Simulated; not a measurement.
# Cr2O2Br2, a composed functional: a self-consistent calculation at fixed positions

Program: an electronic-structure code (development build), plane waves with its own PAW datasets. The cell matches entry 1534386 of the Crystallography Open Database, at 1.013 times its volume per atom.

## Input

Lengths are in Å, energies in eV and positions fractional. Keys for the starting density, mixing and convergence are left out.

```yaml
crystal:
  lattice:
    - [3.880043, 0.0, 0.0]
    - [0.0, 3.246259, 0.0]
    - [0.0, 0.0, 8.396883]
  atoms:
    - { symbol: Cr, position: [0.25, 0.25, 0.102] }
    - { symbol: Cr, position: [0.75, 0.75, 0.898] }
    - { symbol: O, position: [0.25, 0.75, 0.965] }
    - { symbol: O, position: [0.75, 0.25, 0.035] }
    - { symbol: Br, position: [0.25, 0.75, 0.32] }
    - { symbol: Br, position: [0.75, 0.25, 0.68] }
kpoints:
  mp_grid: { grid: [3, 4, 1], shift: [0, 0, 0] }
magnetization:
  spin_polarized: false
scf:
  occupations: { method: fermi_dirac }
hamiltonian:
  pseudopotentials: { kind: paw }
  xc:
    exchange: pbe
    correlation: pbe
    exx: { coeff: 0.158, omega: 0.138 }
basis:
  ecutwfc: 420
```

## Result

The hybrid ran on the mesh above. Its free energy and density were then corrected to a 5×6×2 mesh, by adding the change that a PBE run showed between the two meshes.

- Free energy: -13456.3039 eV per cell, -2242.7173 eV per atom (its zero depends on the PAW datasets)
- Valence electrons: 54
- k-points at the start of the run: 6
- Spin: not polarised

Electrons near each atom are the smooth valence density's integral over a sphere (radii in Å: Cr 1.40, O 0.95, Br 1.40). The spheres may overlap, only waves up to 11 Å⁻¹ are summed, and the values aren't ionic charges.

| Atom | Electrons |
|---|---|
| Cr 1 | 13.78 |
| Cr 2 | 13.78 |
| O 3 | 5.75 |
| O 4 | 5.75 |
| Br 5 | 6.18 |
| Br 6 | 6.18 |

Long-wave Fourier components of the smooth valence density, as its integral over the cell times exp(-iG·r), in electrons:

| h k l | d, Å | Re | Im |
|---|---|---|---|
| 0 0 1 | 8.397 | 26.9 | 0.00 |
| 0 0 2 | 4.198 | 9.96 | 0.00 |
| 1 0 1 | 3.522 | -16.6 | 0.00 |
| 1 0 -1 | 3.522 | 16.6 | 0.00 |
| 0 1 1 | 3.028 | -7.72 | 0.00 |
| 0 1 -1 | 3.028 | 7.72 | 0.00 |
| 1 0 2 | 2.849 | -9.69 | 0.00 |
| 1 0 -2 | 2.849 | 9.69 | 0.00 |
| 0 0 3 | 2.799 | 5.40 | 0.00 |
| 0 1 2 | 2.568 | -22.3 | 0.00 |
| 0 1 -2 | 2.568 | 22.3 | 0.00 |
| 1 1 0 | 2.490 | -4.73 | 0.00 |
| 1 -1 0 | 2.490 | 4.73 | 0.00 |
| 1 1 1 | 2.387 | -6.61 | 0.00 |

A later search on this cell and these settings reached a state 66 meV per atom lower, so the state above isn't the ground state.
